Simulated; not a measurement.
# Ba2Te8Al4, r2SCAN: a self-consistent calculation at fixed positions

Program: an electronic-structure code (development build), plane waves with its own PAW datasets. The cell is a slab in vacuum. It was generated, and needn't be a real material.

## Input

Lengths are in Å, energies in eV and positions fractional. Keys for the starting density, mixing and convergence are left out.

```yaml
crystal:
  lattice:
    - [8.368461, 0.0, 0.0]
    - [-0.005039, 6.593459, 0.0]
    - [0.0, 0.0, 24.04613959]
  atoms:
    - { symbol: Ba, position: [0.250416, 0.020424, 0.35979747] }
    - { symbol: Ba, position: [0.751453, 0.010056, 0.53174082] }
    - { symbol: Te, position: [0.078058, 0.740757, 0.58686971] }
    - { symbol: Te, position: [0.936068, 0.758807, 0.41734795] }
    - { symbol: Te, position: [0.397288, 0.74447, 0.47383059] }
    - { symbol: Te, position: [0.572939, 0.752169, 0.64651291] }
    - { symbol: Te, position: [0.402224, 0.242079, 0.58759659] }
    - { symbol: Te, position: [0.581441, 0.236895, 0.415568] }
    - { symbol: Te, position: [0.058284, 0.246451, 0.46533219] }
    - { symbol: Te, position: [0.944245, 0.237825, 0.64547057] }
    - { symbol: Al, position: [0.279247, 0.978855, 0.52093828] }
    - { symbol: Al, position: [0.722156, 0.015361, 0.35348709] }
    - { symbol: Al, position: [0.242178, 0.494376, 0.53689342] }
    - { symbol: Al, position: [0.754795, 0.494782, 0.36467691] }
kpoints:
  mp_grid: { grid: [2, 3, 1], shift: [0.0, 0.5, 0.0] }
magnetization:
  spin_polarized: false
scf:
  occupations: { method: fermi_dirac }
  lower_state_search: "off"
hamiltonian:
  pseudopotentials: { kind: paw }
  xc: r2scan
efield:
  axis: 3
  dipole_correction: true
basis:
  ecutwfc: 500
```

## Result

- Free energy: -70051.0066 eV per cell, -5003.6433 eV per atom (its zero depends on the PAW datasets)
- Energy extrapolated to zero smearing: -70050.8058 eV per cell
- Valence electrons: 160
- k-points at the start of the run: 4
- Spin: not polarised

Electrons near each atom are the smooth valence density's integral over a sphere (radii in Å: Ba 1.40, Te 1.40, Al 1.40). The spheres may overlap, only waves up to 11 Å⁻¹ are summed, and the values aren't ionic charges.

| Atom | Electrons |
|---|---|
| Ba 1 | 7.33 |
| Ba 2 | 7.35 |
| Te 3 | 14.17 |
| Te 4 | 14.16 |
| Te 5 | 14.47 |
| Te 6 | 13.87 |
| Te 7 | 14.21 |
| Te 8 | 14.36 |
| Te 9 | 14.17 |
| Te 10 | 13.86 |
| Al 11 | 2.43 |
| Al 12 | 1.92 |
| Al 13 | 2.23 |
| Al 14 | 1.83 |

Long-wave Fourier components of the smooth valence density, as its integral over the cell times exp(-iG·r), in electrons:

| h k l | d, Å | Re | Im |
|---|---|---|---|
| 0 0 1 | 24.046 | -130 | 10.9 |
| 0 0 2 | 12.023 | 60.5 | -10.1 |
| 1 0 0 | 8.368 | 3.75 | -4.56 |
| 0 0 3 | 8.015 | 5.31 | -4.09 |
| 1 0 1 | 7.904 | -3.79 | 7.32 |
| 1 0 -1 | 7.904 | -3.04 | 7.55 |
| 1 0 2 | 6.869 | -1.24 | -12.1 |
| 1 0 -2 | 6.869 | 5.99 | -13.6 |
| 0 1 0 | 6.593 | 17.9 | -1.39 |
| 0 1 1 | 6.359 | -15.8 | -3.69 |
| 0 1 -1 | 6.359 | -12.3 | 5.26 |
| 0 0 4 | 6.011 | -36.1 | 22.4 |
| 1 0 3 | 5.788 | 10.4 | 12.7 |
| 1 0 -3 | 5.788 | -11.8 | 16.5 |

This state isn't known to be the ground state.
